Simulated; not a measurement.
# O9P3KNi, PBE: a self-consistent calculation at fixed positions

Program: an electronic-structure code (development build), plane waves with its own PAW datasets. The cell is strained, with displaced atoms. It was generated, and needn't be a real material.

## Input

Lengths are in Å, energies in eV and positions fractional. Keys for the starting density, mixing and convergence are left out.

```yaml
crystal:
  lattice:
    - [5.241761, 2.891361, 2.270518]
    - [-5.228745, 2.860195, 2.281322]
    - [-0.020482, -5.75471, 2.279872]
  atoms:
    - { symbol: O, position: [0.635945, 0.892204, 0.941682] }
    - { symbol: O, position: [0.945615, 0.641531, 0.908177] }
    - { symbol: O, position: [0.899857, 0.941859, 0.634857] }
    - { symbol: P, position: [0.485117, 0.040435, 0.89622] }
    - { symbol: P, position: [0.900024, 0.481641, 0.034739] }
    - { symbol: P, position: [0.025747, 0.89279, 0.483024] }
    - { symbol: O, position: [0.274695, 0.875441, 0.625833] }
    - { symbol: O, position: [0.621118, 0.27769, 0.874906] }
    - { symbol: O, position: [0.874295, 0.627445, 0.277257] }
    - { symbol: K, position: [0.48275, 0.493079, 0.491394] }
    - { symbol: O, position: [0.362761, 0.097238, 0.063889] }
    - { symbol: O, position: [0.066691, 0.367683, 0.097026] }
    - { symbol: O, position: [0.110208, 0.064569, 0.367756] }
    - { symbol: Ni, position: [0.002008, 0.005591, 0.993667] }
kpoints:
  mp_grid: { grid: [4, 4, 4], shift: [0.5, 0.0, 0.0] }
magnetization:
  spin_polarized: false
scf:
  occupations: { method: fermi_dirac }
  lower_state_search: "off"
hamiltonian:
  pseudopotentials: { kind: paw }
  xc: pbe
basis:
  ecutwfc: 420
```

## Result

- Free energy: -14755.3469 eV per cell, -1053.9534 eV per atom (its zero depends on the PAW datasets)
- Energy extrapolated to zero smearing: -14755.2161 eV per cell
- Valence electrons: 96
- k-points at the start of the run: 32
- Spin: not polarised

Electrons near each atom are the smooth valence density's integral over a sphere (radii in Å: O 0.95, P 1.39, K 1.40, Ni 1.38). The spheres may overlap, only waves up to 11 Å⁻¹ are summed, and the values aren't ionic charges.

| Atom | Electrons |
|---|---|
| O 1 | 5.79 |
| O 2 | 5.96 |
| O 3 | 5.98 |
| P 4 | 9.57 |
| P 5 | 9.78 |
| P 6 | 10.00 |
| O 7 | 6.04 |
| O 8 | 6.10 |
| O 9 | 6.08 |
| K 10 | 7.84 |
| O 11 | 5.90 |
| O 12 | 5.89 |
| O 13 | 5.91 |
| Ni 14 | 17.59 |

Long-wave Fourier components of the smooth valence density, as the integral over the cell of the density times exp(-iG·r), in electrons:

| h k l | d, Å | Re | Im |
|---|---|---|---|
| 1 0 0 | 5.430 | 22.6 | 1.60 |
| 0 1 0 | 5.429 | 22.6 | 2.70 |
| 0 0 1 | 5.359 | 22.7 | 3.25 |
| 1 -1 0 | 5.235 | 18.4 | -17.5 |
| 1 0 -1 | 5.056 | 17.9 | 16.9 |
| 0 1 -1 | 5.029 | 17.2 | -18.6 |
| 1 -1 -1 | 3.755 | -5.11 | 5.50 |
| 1 -1 1 | 3.735 | -5.67 | -5.45 |
| 1 1 -1 | 3.647 | -5.24 | -8.03 |
| 0 1 1 | 3.195 | 6.91 | -0.22 |
| 1 0 1 | 3.189 | 7.15 | -0.11 |
| 1 1 0 | 3.175 | 6.60 | -0.90 |
| 2 -1 0 | 3.059 | 15.1 | -0.89 |
| 1 -2 0 | 3.058 | 14.4 | 0.46 |

This state isn't known to be the ground state. Spin polarisation was switched off, and a magnetic state may lie much lower.
